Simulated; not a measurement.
# La4Pd2O8, revPBE: a self-consistent calculation at fixed positions

Program: an electronic-structure code (development build), plane waves with its own PAW datasets. The cell is a known structure type with other elements put in, then strained and with its atoms displaced. It was generated, and needn't be a real material.

## Input

Lengths are in Å, energies in eV and positions fractional. Keys for the starting density, mixing and convergence are left out.

```yaml
crystal:
  lattice:
    - [-5.454782, -0.04867, -0.060781]
    - [-0.048345, -5.422253, 0.019119]
    - [0.098097, 2.687717, 6.729784]
  atoms:
    - { symbol: La, position: [0.98434, 0.395552, 0.748289] }
    - { symbol: La, position: [0.512448, 0.839087, 0.708448] }
    - { symbol: La, position: [0.505329, 0.125983, 0.268047] }
    - { symbol: La, position: [0.021912, 0.578361, 0.236989] }
    - { symbol: Pd, position: [0.966796, 0.989779, 0.006989] }
    - { symbol: Pd, position: [0.512486, 0.559305, 0.042796] }
    - { symbol: O, position: [0.732471, 0.762654, 0.011247] }
    - { symbol: O, position: [0.248327, 0.732388, 0.982387] }
    - { symbol: O, position: [0.260702, 0.238847, 0.987084] }
    - { symbol: O, position: [0.793152, 0.240309, 0.008223] }
    - { symbol: O, position: [0.010337, 0.174373, 0.383525] }
    - { symbol: O, position: [0.495254, 0.691213, 0.37739] }
    - { symbol: O, position: [0.513031, 0.363509, 0.644858] }
    - { symbol: O, position: [0.976643, 0.831777, 0.631047] }
kpoints:
  mp_grid: { grid: [4, 4, 3], shift: [0.0, 0.0, 0.0] }
magnetization:
  spin_polarized: false
scf:
  occupations: { method: tetrahedron }
  lower_state_search: "off"
hamiltonian:
  pseudopotentials: { kind: paw }
  xc: revpbe
basis:
  ecutwfc: 420
```

## Result

- Free energy: -43540.5075 eV per cell, -3110.0363 eV per atom (its zero depends on the PAW datasets)
- Valence electrons: 128
- k-points at the start of the run: 26
- Spin: not polarised

Electrons near each atom are the smooth valence density's integral over a sphere (radii in Å: La 1.40, Pd 1.40, O 0.95). The spheres may overlap, only waves up to 11 Å⁻¹ are summed, and the values aren't ionic charges.

| Atom | Electrons |
|---|---|
| La 1 | 8.22 |
| La 2 | 8.26 |
| La 3 | 8.18 |
| La 4 | 8.29 |
| Pd 5 | 18.88 |
| Pd 6 | 18.47 |
| O 7 | 6.06 |
| O 8 | 5.84 |
| O 9 | 5.68 |
| O 10 | 6.02 |
| O 11 | 5.55 |
| O 12 | 5.64 |
| O 13 | 5.59 |
| O 14 | 5.54 |

Long-wave Fourier components of the smooth valence density, as its integral over the cell times exp(-iG·r), in electrons:

| h k l | d, Å | Re | Im |
|---|---|---|---|
| 0 0 1 | 6.738 | 36.2 | -3.87 |
| 1 0 0 | 5.453 | 0.20 | 5.45 |
| 0 1 0 | 5.043 | -2.07 | 7.31 |
| 0 1 -1 | 5.017 | 1.62 | 3.67 |
| 1 0 -1 | 4.286 | 4.05 | -0.04 |
| 1 0 1 | 4.194 | 2.05 | 6.14 |
| 1 1 -1 | 3.739 | 17.7 | 0.86 |
| 1 1 0 | 3.718 | 18.8 | -4.79 |
| 1 -1 0 | 3.687 | 20.3 | 11.2 |
| 1 -1 1 | 3.647 | 19.7 | 5.00 |
| 0 1 1 | 3.471 | -0.76 | 5.06 |
| 0 1 -2 | 3.447 | 0.28 | -0.87 |
| 0 0 2 | 3.369 | 22.8 | -9.05 |
| 1 1 -2 | 2.952 | 18.5 | 2.80 |

This state isn't known to be the ground state.
